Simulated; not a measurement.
# ZnO3, a composed functional: a self-consistent calculation at fixed positions

Program: an electronic-structure code (development build), plane waves with its own PAW datasets. The system is an isolated atom, molecule or cluster in a periodic box.

## Input

Lengths are in Å, energies in eV and positions fractional. Keys for the starting density, mixing and convergence are left out.

```yaml
crystal:
  lattice:
    - [12.104527, 0.0, 0.0]
    - [0.0, 12.104527, 0.0]
    - [0.0, 0.0, 12.104527]
  atoms:
    - { symbol: Zn, position: [0.5, 0.5, 0.5] }
    - { symbol: O, position: [0.407058587, 0.505134984, 0.346779915] }
    - { symbol: O, position: [0.407058587, 0.505134984, 0.653220085] }
    - { symbol: O, position: [0.437709478, 0.669454465, 0.5] }
kpoints:
  mp_grid: { grid: [1, 1, 1], shift: [0.0, 0.0, 0.0] }
magnetization:
  spin_polarized: false
scf:
  occupations: { method: fermi_dirac }
  lower_state_search: "off"
hamiltonian:
  pseudopotentials: { kind: paw }
  xc:
    exchange: { pbe: { weight: 1.0, kappa: 0.583, mu: 0.1538 } }
    correlation: lyp
basis:
  ecutwfc: 420
```

## Result

- Free energy: -4959.1355 eV per cell, -1239.7839 eV per atom (its zero depends on the PAW datasets)
- Energy extrapolated to zero smearing: -4958.8916 eV per cell
- Valence electrons: 30
- k-points at the start of the run: 1
- Spin: not polarised

Electrons near each atom are the smooth valence density's integral over a sphere (radii in Å: Zn 1.40, O 0.95). The spheres may overlap, only waves up to 11 Å⁻¹ are summed, and the values aren't ionic charges.

| Atom | Electrons |
|---|---|
| Zn 1 | 10.83 |
| O 2 | 5.15 |
| O 3 | 5.15 |
| O 4 | 5.12 |

Long-wave Fourier components of the smooth valence density, as its integral over the cell times exp(-iG·r), in electrons:

| h k l | d, Å | Re | Im |
|---|---|---|---|
| 0 0 1 | 12.104 | -24.0 | 0.00 |
| 0 1 0 | 12.104 | -26.2 | 5.71 |
| 1 0 0 | 12.104 | -26.8 | -9.06 |
| 0 1 1 | 8.559 | 20.5 | -5.39 |
| 0 1 -1 | 8.559 | 20.5 | -5.39 |
| 1 0 1 | 8.559 | 21.9 | 6.04 |
| 1 0 -1 | 8.559 | 21.9 | 6.04 |
| 1 1 0 | 8.559 | 25.5 | 2.57 |
| 1 -1 0 | 8.559 | 21.2 | 12.8 |
| 1 1 1 | 6.989 | -20.7 | 0.08 |
| 1 1 -1 | 6.989 | -20.7 | 0.08 |
| 1 -1 1 | 6.989 | -16.7 | -9.60 |
| 1 -1 -1 | 6.989 | -16.7 | -9.60 |
| 0 0 2 | 6.052 | 12.0 | 0.00 |

This state isn't known to be the ground state.
